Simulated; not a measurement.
# BrZn2Na2O6, r2SCAN: a self-consistent calculation at fixed positions

Program: an electronic-structure code (development build), plane waves with its own PAW datasets. The cell is a known structure type with other elements put in, at an estimated volume. It was generated, and needn't be a real material.

## Input

Lengths are in Å, energies in eV and positions fractional. Keys for the starting density, mixing and convergence are left out.

```yaml
crystal:
  lattice:
    - [2.840771, 4.319034, 0.0]
    - [2.840771, -4.319034, 0.0]
    - [2.380355, 0.0, -5.412337]
  atoms:
    - { symbol: Br, position: [0.0, 0.0, 0.0] }
    - { symbol: Zn, position: [0.66475, 0.33525, 0.0] }
    - { symbol: Zn, position: [0.33525, 0.66475, 0.0] }
    - { symbol: Na, position: [0.18392, 0.81608, 0.5] }
    - { symbol: Na, position: [0.81608, 0.18392, 0.5] }
    - { symbol: O, position: [0.3568, 0.0304, 0.7879] }
    - { symbol: O, position: [0.9696, 0.6432, 0.2121] }
    - { symbol: O, position: [0.6432, 0.9696, 0.2121] }
    - { symbol: O, position: [0.0304, 0.3568, 0.7879] }
    - { symbol: O, position: [0.7574, 0.7574, 0.836] }
    - { symbol: O, position: [0.2426, 0.2426, 0.164] }
kpoints:
  mp_grid: { grid: [4, 4, 4], shift: [0.5, 0.5, 0.0] }
magnetization:
  spin_polarized: false
scf:
  occupations: { method: fermi_dirac, width: 0.1215 }
  lower_state_search: "off"
hamiltonian:
  pseudopotentials: { kind: paw }
  xc: r2scan
basis:
  ecutwfc: 500
```

## Result

- Free energy: -15826.8911 eV per cell, -1438.8083 eV per atom (its zero depends on the PAW datasets)
- Energy extrapolated to zero smearing: -15826.8098 eV per cell
- Valence electrons: 85
- k-points at the start of the run: 22
- Spin: not polarised

Electrons near each atom are the smooth valence density's integral over a sphere (radii in Å: Br 1.40, Zn 1.40, Na 1.40, O 0.95). The spheres may overlap, only waves up to 11 Å⁻¹ are summed, and the values aren't ionic charges.

| Atom | Electrons |
|---|---|
| Br 1 | 7.15 |
| Zn 2 | 11.82 |
| Zn 3 | 11.82 |
| Na 4 | 8.46 |
| Na 5 | 8.46 |
| O 6 | 5.69 |
| O 7 | 5.69 |
| O 8 | 5.69 |
| O 9 | 5.69 |
| O 10 | 5.70 |
| O 11 | 5.70 |

Long-wave Fourier components of the smooth valence density, as its integral over the cell times exp(-iG·r), in electrons:

| h k l | d, Å | Re | Im |
|---|---|---|---|
| 0 0 1 | 5.412 | 20.8 | 0.00 |
| 0 1 0 | 4.455 | 4.54 | 0.00 |
| 1 0 0 | 4.455 | 4.54 | 0.00 |
| 1 -1 0 | 4.319 | -14.7 | 0.00 |
| 0 1 1 | 4.229 | -9.85 | 0.00 |
| 1 0 1 | 4.229 | -9.85 | 0.00 |
| 1 -1 1 | 3.376 | 6.61 | 0.00 |
| 1 -1 -1 | 3.376 | 6.61 | 0.00 |
| 0 1 -1 | 2.973 | -11.4 | 0.00 |
| 1 0 -1 | 2.973 | -11.4 | 0.00 |
| 1 1 1 | 2.830 | 8.05 | 0.00 |
| 0 1 2 | 2.777 | -7.72 | 0.00 |
| 1 0 2 | 2.777 | -7.72 | 0.00 |
| 0 0 2 | 2.706 | 11.9 | 0.00 |

This state isn't known to be the ground state.
